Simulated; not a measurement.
# Y2F2S2, revPBE: a self-consistent calculation at fixed positions

Program: an electronic-structure code (development build), plane waves with its own PAW datasets. The cell is a known structure type with other elements put in, then strained and with its atoms displaced. It was generated, and needn't be a real material.

## Input

Lengths are in Å, energies in eV and positions fractional. Keys for the starting density, mixing and convergence are left out.

```yaml
crystal:
  lattice:
    - [3.773904, -0.0033, 0.000866]
    - [-0.0033, 3.773057, -0.001179]
    - [0.001463, -0.001993, 6.386042]
  atoms:
    - { symbol: "Y", position: [0.992437, 0.489053, 0.161441] }
    - { symbol: "Y", position: [0.494979, 0.002987, 0.816334] }
    - { symbol: F, position: [0.977237, 0.016449, 0.997485] }
    - { symbol: F, position: [0.502425, 0.482254, 0.002116] }
    - { symbol: S, position: [0.988695, 0.511849, 0.632944] }
    - { symbol: S, position: [0.503811, 0.004985, 0.374739] }
kpoints:
  mp_grid: { grid: [5, 5, 3], shift: [0.0, 0.0, 0.0] }
magnetization:
  spin_polarized: false
scf:
  occupations: { method: methfessel_paxton, width: 0.0609 }
  lower_state_search: "off"
hamiltonian:
  pseudopotentials: { kind: paw }
  xc: revpbe
basis:
  ecutwfc: 420
```

## Result

- Free energy: -11144.7815 eV per cell, -1857.4636 eV per atom (its zero depends on the PAW datasets)
- Energy extrapolated to zero smearing: -11144.7815 eV per cell
- Valence electrons: 48
- k-points at the start of the run: 38
- Spin: not polarised

Electrons near each atom are the smooth valence density's integral over a sphere (radii in Å: Y 1.40, F 0.96, S 1.32). The spheres may overlap, only waves up to 11 Å⁻¹ are summed, and the values aren't ionic charges.

| Atom | Electrons |
|---|---|
| Y 1 | 9.11 |
| Y 2 | 9.04 |
| F 3 | 6.88 |
| F 4 | 6.87 |
| S 5 | 5.38 |
| S 6 | 5.37 |

Long-wave Fourier components of the smooth valence density, as its integral over the cell times exp(-iG·r), in electrons:

| h k l | d, Å | Re | Im |
|---|---|---|---|
| 0 0 1 | 6.386 | 14.4 | 0.76 |
| 1 0 0 | 3.774 | -0.08 | 1.41 |
| 0 1 0 | 3.773 | 0.03 | -1.72 |
| 1 0 1 | 3.250 | 1.05 | -4.63 |
| 0 1 -1 | 3.249 | -0.34 | -7.30 |
| 1 0 -1 | 3.248 | 0.50 | 6.19 |
| 0 1 1 | 3.248 | -1.31 | 4.17 |
| 0 0 2 | 3.193 | 4.33 | -0.81 |
| 1 -1 0 | 2.671 | -3.30 | 0.15 |
| 1 1 0 | 2.666 | -3.10 | 0.23 |
| 1 -1 1 | 2.465 | 8.39 | 0.39 |
| 1 -1 -1 | 2.463 | 7.56 | 1.03 |
| 1 1 -1 | 2.460 | 8.44 | 0.68 |
| 1 1 1 | 2.460 | 7.86 | -0.04 |

This state isn't known to be the ground state.
